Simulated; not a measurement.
# Mg2S2, BLYP: a self-consistent calculation at fixed positions

Program: an electronic-structure code (development build), plane waves with its own PAW datasets. The cell is disordered. It was generated, and needn't be a real material.

## Input

Lengths are in Å, energies in eV and positions fractional. Keys for the starting density, mixing and convergence are left out.

```yaml
crystal:
  lattice:
    - [4.075618, 1.609849, -0.704128]
    - [-0.693906, 4.020141, -0.082468]
    - [0.499871, -0.252827, 4.115701]
  atoms:
    - { symbol: Mg, position: [0.120239, 0.180629, 0.343006] }
    - { symbol: Mg, position: [0.689778, 0.772933, 0.44086] }
    - { symbol: S, position: [0.727038, 0.307104, 0.846169] }
    - { symbol: S, position: [0.230632, 0.681182, 0.811898] }
kpoints:
  mp_grid: { grid: [4, 5, 4], shift: [0.5, 0.5, 0.5] }
magnetization:
  spin_polarized: false
scf:
  occupations: { method: fermi_dirac }
  lower_state_search: "off"
hamiltonian:
  pseudopotentials: { kind: paw }
  xc: blyp
basis:
  ecutwfc: 420
```

## Result

- Free energy: -5667.5025 eV per cell, -1416.8756 eV per atom (its zero depends on the PAW datasets)
- Energy extrapolated to zero smearing: -5667.4643 eV per cell
- Valence electrons: 32
- k-points at the start of the run: 40
- Spin: not polarised

Electrons near each atom are the smooth valence density's integral over a sphere (radii in Å: Mg 1.40, S 1.32). The spheres may overlap, only waves up to 11 Å⁻¹ are summed, and the values aren't ionic charges.

| Atom | Electrons |
|---|---|
| Mg 1 | 8.91 |
| Mg 2 | 8.98 |
| S 3 | 5.36 |
| S 4 | 5.30 |

Long-wave Fourier components of the smooth valence density, as its integral over the cell times exp(-iG·r), in electrons:

| h k l | d, Å | Re | Im |
|---|---|---|---|
| 1 0 0 | 4.339 | 2.83 | 1.98 |
| 0 0 1 | 4.128 | -8.15 | -2.61 |
| 0 1 0 | 3.979 | 1.61 | 0.56 |
| 1 1 0 | 3.275 | -3.95 | -7.75 |
| 1 0 -1 | 3.067 | 0.89 | 0.42 |
| 0 1 -1 | 3.000 | -0.53 | 1.12 |
| 1 0 1 | 2.919 | -1.86 | -6.24 |
| 0 1 1 | 2.746 | -6.11 | -7.56 |
| 1 1 -1 | 2.715 | 15.8 | -2.41 |
| 1 -1 0 | 2.679 | 7.86 | 5.44 |
| 1 1 1 | 2.438 | 2.22 | 11.4 |
| 1 -1 1 | 2.277 | -6.17 | -13.4 |
| 1 -1 -1 | 2.218 | -12.3 | 4.38 |
| 2 0 0 | 2.170 | -6.36 | -10.8 |

This state isn't known to be the ground state.
